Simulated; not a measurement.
# V4Zr2, PBE with spin-orbit coupling: a self-consistent calculation at fixed positions

Program: an electronic-structure code (development build), plane waves with its own PAW datasets. The cell matches entry 1540829 of the Crystallography Open Database, at 1.027 times its volume per atom.

## Input

Lengths are in Å, energies in eV and positions fractional. Keys for the starting density, mixing and convergence are left out.

```yaml
crystal:
  lattice:
    - [0.0, 3.742569, 3.742569]
    - [3.742569, 0.0, 3.742569]
    - [3.742569, 3.742569, 0.0]
  atoms:
    - { symbol: V, position: [0.625, 0.625, 0.625] }
    - { symbol: V, position: [0.125, 0.625, 0.625] }
    - { symbol: V, position: [0.625, 0.625, 0.125] }
    - { symbol: V, position: [0.625, 0.125, 0.625] }
    - { symbol: Zr, position: [0.0, 0.0, 0.0] }
    - { symbol: Zr, position: [0.25, 0.25, 0.25] }
kpoints:
  mp_grid: { grid: [4, 4, 4], shift: [0.0, 0.0, 0.0] }
magnetization:
  noncollinear: true
  spin_orbit: true
scf:
  occupations: { method: fermi_dirac }
hamiltonian:
  pseudopotentials: { kind: paw_fr }
  xc: pbe
basis:
  ecutwfc: 420
```

## Result

- Free energy: -20019.2361 eV per cell, -3336.5393 eV per atom (its zero depends on the PAW datasets)
- Energy extrapolated to zero smearing: -20019.0164 eV per cell
- Valence electrons: 76
- k-points at the start of the run: 8
- Spin: spinor wavefunctions, with every site's spin moment under 0.01 μB

Electrons near each atom are the smooth valence density's integral over a sphere (radii in Å: V 1.40, Zr 1.40). The spheres may overlap, only waves up to 11 Å⁻¹ are summed, and the values aren't ionic charges.

| Atom | Electrons |
|---|---|
| V 1 | 12.30 |
| V 2 | 12.30 |
| V 3 | 12.30 |
| V 4 | 12.30 |
| Zr 5 | 10.02 |
| Zr 6 | 10.02 |

Long-wave Fourier components of the smooth valence density, as its integral over the cell times exp(-iG·r), in electrons:

| h k l | d, Å | Re | Im |
|---|---|---|---|
| 0 0 1 | 4.322 | -6.29 | 6.29 |
| 0 1 0 | 4.322 | -6.29 | 6.29 |
| 1 0 0 | 4.322 | -6.29 | 6.29 |
| 1 1 1 | 4.322 | -6.29 | -6.29 |
| 0 1 -1 | 2.646 | 10.1 | 0.00 |
| 1 0 -1 | 2.646 | 10.1 | 0.00 |
| 1 1 2 | 2.646 | 10.1 | 0.00 |
| 1 2 1 | 2.646 | 10.1 | 0.00 |
| 1 -1 0 | 2.646 | 10.1 | 0.00 |
| 2 1 1 | 2.646 | 10.1 | 0.00 |
| 0 1 2 | 2.257 | 13.1 | 13.1 |
| 0 2 1 | 2.257 | 13.1 | 13.1 |
| 1 0 2 | 2.257 | 13.1 | 13.1 |
| 1 1 -1 | 2.257 | 13.1 | -13.1 |

This state isn't known to be the ground state.
